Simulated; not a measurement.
# TlS2Be, r2SCAN: a self-consistent calculation at fixed positions

Program: an electronic-structure code (development build), plane waves with its own PAW datasets. The cell is a known structure type with other elements put in, then strained and with its atoms displaced. It was generated, and needn't be a real material.

## Input

Lengths are in Å, energies in eV and positions fractional. Keys for the starting density, mixing and convergence are left out.

```yaml
crystal:
  lattice:
    - [3.329493, -0.07305, 0.02498]
    - [-1.72801, 3.080198, 0.047613]
    - [-1.634246, 1.194406, 7.405819]
  atoms:
    - { symbol: Tl, position: [0.120115, 0.91301, 0.4792] }
    - { symbol: S, position: [0.357277, 0.552854, 0.187796] }
    - { symbol: Be, position: [0.995632, 0.988631, 0.006055] }
    - { symbol: S, position: [0.63412, 0.447971, 0.812567] }
kpoints:
  mp_grid: { grid: [6, 6, 3], shift: [0.5, 0.5, 0.5] }
magnetization:
  spin_polarized: false
scf:
  occupations: { method: gaussian, width: 0.0458 }
  lower_state_search: "off"
hamiltonian:
  pseudopotentials: { kind: paw }
  xc: r2scan
basis:
  ecutwfc: 500
```

## Result

- Free energy: -13364.2520 eV per cell, -3341.0630 eV per atom (its zero depends on the PAW datasets)
- Energy extrapolated to zero smearing: -13364.2509 eV per cell
- Valence electrons: 27
- k-points at the start of the run: 54
- Spin: not polarised

Electrons near each atom are the smooth valence density's integral over a sphere (radii in Å: Tl 1.40, S 1.32, Be 1.31). The spheres may overlap, only waves up to 11 Å⁻¹ are summed, and the values aren't ionic charges.

| Atom | Electrons |
|---|---|
| Tl 1 | 11.25 |
| S 2 | 5.32 |
| Be 3 | 1.59 |
| S 4 | 5.18 |

Long-wave Fourier components of the smooth valence density, as its integral over the cell times exp(-iG·r), in electrons:

| h k l | d, Å | Re | Im |
|---|---|---|---|
| 0 0 1 | 7.393 | -5.75 | -1.55 |
| 0 0 2 | 3.697 | 3.76 | 2.07 |
| 0 1 0 | 2.996 | 1.40 | 3.69 |
| 0 1 1 | 2.962 | -5.21 | -4.25 |
| 1 -1 -1 | 2.949 | -4.16 | 6.64 |
| 1 -1 0 | 2.868 | 3.87 | -6.33 |
| 1 0 0 | 2.855 | 2.05 | -4.59 |
| 1 0 -1 | 2.754 | -1.60 | 4.96 |
| 1 -1 -2 | 2.626 | -3.34 | -6.08 |
| 0 1 -1 | 2.622 | -7.75 | -2.42 |
| 1 0 1 | 2.581 | -8.12 | 3.33 |
| 0 1 2 | 2.555 | 7.46 | 4.15 |
| 0 0 3 | 2.464 | -8.01 | -2.04 |
| 1 -1 1 | 2.464 | 1.43 | 5.09 |

This state isn't known to be the ground state.
